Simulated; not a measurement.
# Se3Er2, PBE +U: a self-consistent calculation at fixed positions

Program: an electronic-structure code (development build), plane waves with its own PAW datasets. The cell is a crystal's, with a point defect. It was generated, and needn't be a real material.

## Input

Lengths are in Å, energies in eV and positions fractional. Keys for the starting density, mixing and convergence are left out.

```yaml
crystal:
  lattice:
    - [4.076082, -0.031136, 0.001536]
    - [-0.031136, 4.045225, 0.056723]
    - [0.003133, 0.115729, 8.074535]
  atoms:
    - { symbol: Se, position: [0.027586, 0.993443, 0.01204], spin: 0.0 }
    - { symbol: Se, position: [0.469637, 0.519185, 0.002128], spin: 0.0 }
    - { symbol: Se, position: [0.949877, 0.496507, 0.353623], spin: 0.0 }
    - { symbol: Er, position: [0.483343, 0.980759, 0.23848], spin: 3.0 }
    - { symbol: Er, position: [0.961008, 0.547453, 0.732004], spin: 3.0 }
kpoints:
  mp_grid: { grid: [5, 5, 3], shift: [0.0, 0.0, 0.5] }
magnetization:
  spin_polarized: true
scf:
  occupations: { method: gaussian, width: 0.1462 }
hamiltonian:
  pseudopotentials: { kind: paw }
  xc: pbe
  hubbard:
    projectors: all-electron-ortho-atomic
    sites: [{ species: Er, l: f, u: 4.15, j: 0.92 }]
basis:
  ecutwfc: 420
```

## Result

- Free energy: -40587.6886 eV per cell, -8117.5377 eV per atom (its zero depends on the PAW datasets)
- Energy extrapolated to zero smearing: -40587.6551 eV per cell
- Valence electrons: 92
- k-points at the start of the run: 38
- Spin: collinear
- Total spin moment of the cell: about 6.2 μB

Electrons near each atom are the smooth valence density's integral over a sphere (radii in Å: Se 1.40, Er 1.40). The spheres may overlap, only waves up to 11 Å⁻¹ are summed, and the values aren't ionic charges. The spin moments are the program's own, from other spheres that don't overlap.

| Atom | Electrons | Spin moment, μB |
|---|---|---|
| Se 1 | 15.15 | -0.02 |
| Se 2 | 15.14 | -0.02 |
| Se 3 | 15.05 | 0.01 |
| Er 4 | 19.95 | 2.86 |
| Er 5 | 19.77 | 2.79 |

Long-wave Fourier components of the smooth valence density, as its integral over the cell times exp(-iG·r), in electrons:

| h k l | d, Å | Re | Im |
|---|---|---|---|
| 0 0 1 | 8.072 | 20.1 | -13.5 |
| 1 0 0 | 4.076 | 11.8 | 1.73 |
| 0 1 0 | 4.044 | -12.1 | 8.78 |
| 0 0 2 | 4.036 | -11.2 | 3.90 |
| 0 1 1 | 3.657 | 7.49 | -20.5 |
| 1 0 1 | 3.640 | -12.7 | 14.2 |
| 1 0 -1 | 3.637 | -7.27 | -28.7 |
| 0 1 -1 | 3.575 | 13.2 | 23.7 |
| 0 1 2 | 2.898 | 3.53 | -14.7 |
| 1 -1 0 | 2.893 | -15.8 | -9.18 |
| 1 0 2 | 2.869 | -5.20 | 1.02 |
| 1 0 -2 | 2.866 | 0.76 | -14.0 |
| 1 1 0 | 2.849 | -16.5 | -6.51 |
| 0 1 -2 | 2.817 | 0.57 | 6.63 |

This state isn't known to be the ground state. An open f shell has many self-consistent states, and a run often ends in a higher one.
